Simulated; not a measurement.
# Ru2Rh4Fe5Y, a composed functional: a self-consistent calculation at fixed positions

Program: an electronic-structure code (development build), plane waves with its own PAW datasets. The cell is a stack of two films. It was generated, and needn't be a real material.

## Input

Lengths are in Å, energies in eV and positions fractional. Keys for the starting density, mixing and convergence are left out.

```yaml
crystal:
  lattice:
    - [4.642895, -0.009348, 0.002236]
    - [2.329557, -4.047349, -0.000515]
    - [0.0042, 0.003536, 8.759962]
  atoms:
    - { symbol: Ru, position: [0.353466, 0.740036, 0.115729] }
    - { symbol: Ru, position: [0.375018, 0.245894, 0.315004] }
    - { symbol: Rh, position: [0.048838, 0.412865, 0.107374] }
    - { symbol: Rh, position: [0.702938, 0.097403, 0.104552] }
    - { symbol: Rh, position: [0.708998, 0.572252, 0.307148] }
    - { symbol: Rh, position: [0.036255, 0.89951, 0.317033] }
    - { symbol: Fe, position: [0.028307, 0.093893, 0.568684] }
    - { symbol: Fe, position: [0.540184, 0.031635, 0.568543] }
    - { symbol: Fe, position: [0.058706, 0.559612, 0.577632] }
    - { symbol: "Y", position: [0.552262, 0.574576, 0.81859] }
    - { symbol: Fe, position: [0.89372, 0.884961, 0.828922] }
    - { symbol: Fe, position: [0.234789, 0.203367, 0.822752] }
kpoints:
  mp_grid: { grid: [5, 5, 2], shift: [0.5, 0.5, 0.0] }
magnetization:
  spin_polarized: false
scf:
  occupations: { method: gaussian, width: 0.0148 }
  lower_state_search: "off"
hamiltonian:
  pseudopotentials: { kind: paw }
  xc: { exchange: { slater: 0.76, b88: 0.24 }, correlation: vwn5 }
basis:
  ecutwfc: 420
```

## Result

- Free energy: -62897.9919 eV per cell, -5241.4993 eV per atom (its zero depends on the PAW datasets)
- Energy extrapolated to zero smearing: -62897.9909 eV per cell
- Valence electrons: 191
- k-points at the start of the run: 26
- Spin: not polarised

Electrons near each atom are the smooth valence density's integral over a sphere (radii in Å: Ru 1.40, Rh 1.40, Fe 1.40, Y 1.40). The spheres may overlap, only waves up to 11 Å⁻¹ are summed, and the values aren't ionic charges.

| Atom | Electrons |
|---|---|
| Ru 1 | 15.93 |
| Ru 2 | 15.80 |
| Rh 3 | 16.97 |
| Rh 4 | 16.89 |
| Rh 5 | 16.96 |
| Rh 6 | 17.05 |
| Fe 7 | 16.10 |
| Fe 8 | 16.11 |
| Fe 9 | 16.03 |
| Y 10 | 9.26 |
| Fe 11 | 15.80 |
| Fe 12 | 15.83 |

Long-wave Fourier components of the smooth valence density, as its integral over the cell times exp(-iG·r), in electrons:

| h k l | d, Å | Re | Im |
|---|---|---|---|
| 0 0 1 | 8.760 | -4.89 | -16.9 |
| 0 0 2 | 4.380 | -15.2 | -14.6 |
| 0 1 0 | 4.043 | 16.9 | -6.70 |
| 1 1 0 | 4.033 | -14.8 | 11.6 |
| 1 0 0 | 4.019 | 19.6 | -6.25 |
| 0 1 -1 | 3.672 | -10.9 | -10.5 |
| 0 1 1 | 3.670 | -4.56 | 14.2 |
| 1 1 1 | 3.664 | 4.57 | -12.6 |
| 1 1 -1 | 3.663 | 11.9 | 10.2 |
| 1 0 1 | 3.655 | -2.75 | 10.6 |
| 1 0 -1 | 3.651 | -11.8 | -6.47 |
| 0 1 -2 | 2.972 | 10.4 | -5.74 |
| 0 1 2 | 2.970 | 0.14 | -4.35 |
| 1 1 2 | 2.968 | -1.77 | 7.75 |

This state isn't known to be the ground state.
